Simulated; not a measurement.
# CoFe, PBEsol: a self-consistent calculation at fixed positions

Program: an electronic-structure code (development build), plane waves with its own PAW datasets. The cell is a known structure type with other elements put in, at an estimated volume, with no exact symmetry. It was generated, and needn't be a real material.

## Input

Lengths are in Å, energies in eV and positions fractional. Keys for the starting density, mixing and convergence are left out.

```yaml
crystal:
  lattice:
    - [2.4212503, 0.08578769, -0.01040176]
    - [-1.21696407, 2.17337313, 0.0030641]
    - [-0.15282071, -0.01360248, 4.10063756]
  atoms:
    - { symbol: Co, position: [0.340012039, 0.689015577, 0.26372156], spin: 2.75, spin_axis: [0.0, 0.0, 1.0] }
    - { symbol: Fe, position: [0.670229361, 0.372003223, 0.749612595], spin: 3.67, spin_axis: [0.86603, 0.0, -0.5] }
kpoints:
  mp_grid: { grid: [8, 8, 5], shift: [0.0, 0.5, 0.0] }
magnetization:
  noncollinear: true
  spin_orbit: false
scf:
  occupations: { method: gaussian, width: 0.0595 }
hamiltonian:
  pseudopotentials: { kind: paw }
  xc: pbesol
basis:
  ecutwfc: 420
```

## Result

The moments were held by a constraint that the input above leaves out: spin_locking {"lock_directions": true}.

- Free energy: -9541.4494 eV per cell, -4770.7247 eV per atom (its zero depends on the PAW datasets)
- Energy extrapolated to zero smearing: -9541.4463 eV per cell
- Valence electrons: 33
- k-points at the start of the run: 160
- Spin: spinor wavefunctions
- Total spin moment of the cell: about (1.2, 0.0, 0.4) μB

Electrons near each atom are the smooth valence density's integral over a sphere (radii in Å: Co 1.39, Fe 1.40). The spheres may overlap, only waves up to 11 Å⁻¹ are summed, and the values aren't ionic charges. The spin moments are the program's own, under a smooth weight round each atom that overlaps its neighbours', so an atom can show some of a neighbour's spin and they needn't add up to the total.

| Atom | Electrons | Spin moment (x, y, z), μB |
|---|---|---|
| Co 1 | 17.08 | 0.01, 0.00, 1.11 |
| Fe 2 | 16.13 | 1.18, 0.00, -0.68 |

Long-wave Fourier components of the smooth valence density, as its integral over the cell times exp(-iG·r), in electrons:

| h k l | d, Å | Re | Im |
|---|---|---|---|
| 0 0 1 | 4.100 | -1.27 | -1.05 |
| 0 1 0 | 2.215 | -10.2 | 2.99 |
| 1 0 0 | 2.153 | -9.70 | -0.70 |
| 1 -1 0 | 2.095 | -8.34 | -0.27 |
| 0 0 2 | 2.050 | -18.1 | 1.63 |
| 0 1 -1 | 1.951 | -14.1 | 1.44 |
| 0 1 1 | 1.947 | 14.7 | -2.89 |
| 1 0 -1 | 1.937 | 15.3 | -0.40 |
| 1 -1 -1 | 1.892 | -14.4 | -3.51 |
| 1 0 1 | 1.877 | -13.9 | 1.68 |
| 1 -1 1 | 1.840 | 14.9 | 2.24 |
| 1 0 -2 | 1.514 | 5.58 | 1.32 |
| 0 1 -2 | 1.507 | 7.89 | -1.76 |
| 0 1 2 | 1.502 | 5.57 | -2.62 |
